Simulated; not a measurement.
# NaBiCs2Cl6, r2SCAN: a self-consistent calculation at fixed positions

Program: an electronic-structure code (development build), plane waves with its own PAW datasets. The cell is strained, with displaced atoms. It was generated, and needn't be a real material.

## Input

Lengths are in Å, energies in eV and positions fractional. Keys for the starting density, mixing and convergence are left out.

```yaml
crystal:
  lattice:
    - [0.141312, 5.317464, 5.095909]
    - [5.314308, 0.007051, 5.23017]
    - [5.3199, 5.457317, 0.001459]
  atoms:
    - { symbol: Na, position: [0.009105, 0.988253, 0.01575] }
    - { symbol: Bi, position: [0.509588, 0.49435, 0.508375] }
    - { symbol: Cs, position: [0.247319, 0.254585, 0.244491] }
    - { symbol: Cs, position: [0.781632, 0.730856, 0.719128] }
    - { symbol: Cl, position: [0.74086, 0.242581, 0.254334] }
    - { symbol: Cl, position: [0.245936, 0.736699, 0.261087] }
    - { symbol: Cl, position: [0.264699, 0.717915, 0.752018] }
    - { symbol: Cl, position: [0.771944, 0.238296, 0.74635] }
    - { symbol: Cl, position: [0.263121, 0.248396, 0.751316] }
    - { symbol: Cl, position: [0.731981, 0.770561, 0.244196] }
kpoints:
  mp_grid: { grid: [3, 3, 3], shift: [0.0, 0.5, 0.0] }
magnetization:
  spin_polarized: false
scf:
  occupations: { method: fermi_dirac }
  lower_state_search: "off"
hamiltonian:
  pseudopotentials: { kind: paw }
  xc: r2scan
basis:
  ecutwfc: 500
```

## Result

- Free energy: -31790.7183 eV per cell, -3179.0718 eV per atom (its zero depends on the PAW datasets)
- Energy extrapolated to zero smearing: -31790.7183 eV per cell
- Valence electrons: 84
- k-points at the start of the run: 14
- Spin: not polarised

Electrons near each atom are the smooth valence density's integral over a sphere (radii in Å: Na 1.40, Bi 1.40, Cs 1.40, Cl 1.28). The spheres may overlap, only waves up to 11 Å⁻¹ are summed, and the values aren't ionic charges.

| Atom | Electrons |
|---|---|
| Na 1 | 8.39 |
| Bi 2 | 12.70 |
| Cs 3 | 6.68 |
| Cs 4 | 6.68 |
| Cl 5 | 6.27 |
| Cl 6 | 6.25 |
| Cl 7 | 6.30 |
| Cl 8 | 6.24 |
| Cl 9 | 6.28 |
| Cl 10 | 6.28 |

Long-wave Fourier components of the smooth valence density, as the integral over the cell of the density times exp(-iG·r), in electrons:

| h k l | d, Å | Re | Im |
|---|---|---|---|
| 1 1 1 | 6.133 | -3.82 | 0.26 |
| 0 0 1 | 6.126 | -5.65 | -0.34 |
| 0 1 0 | 6.124 | -5.35 | -0.10 |
| 1 0 0 | 5.916 | -3.79 | 0.15 |
| 1 0 1 | 5.381 | 18.6 | -2.00 |
| 0 1 1 | 5.244 | 19.1 | -3.36 |
| 1 1 0 | 5.160 | 18.6 | 2.34 |
| 1 1 2 | 3.809 | 15.8 | -1.52 |
| 0 1 -1 | 3.773 | 16.0 | 2.55 |
| 1 2 1 | 3.728 | 16.1 | 0.13 |
| 1 -1 0 | 3.704 | 15.8 | 0.18 |
| 2 1 1 | 3.677 | 15.8 | -1.21 |
| 1 0 -1 | 3.630 | 15.3 | -1.73 |
| 1 0 2 | 3.265 | 0.28 | -0.31 |

This state isn't known to be the ground state.
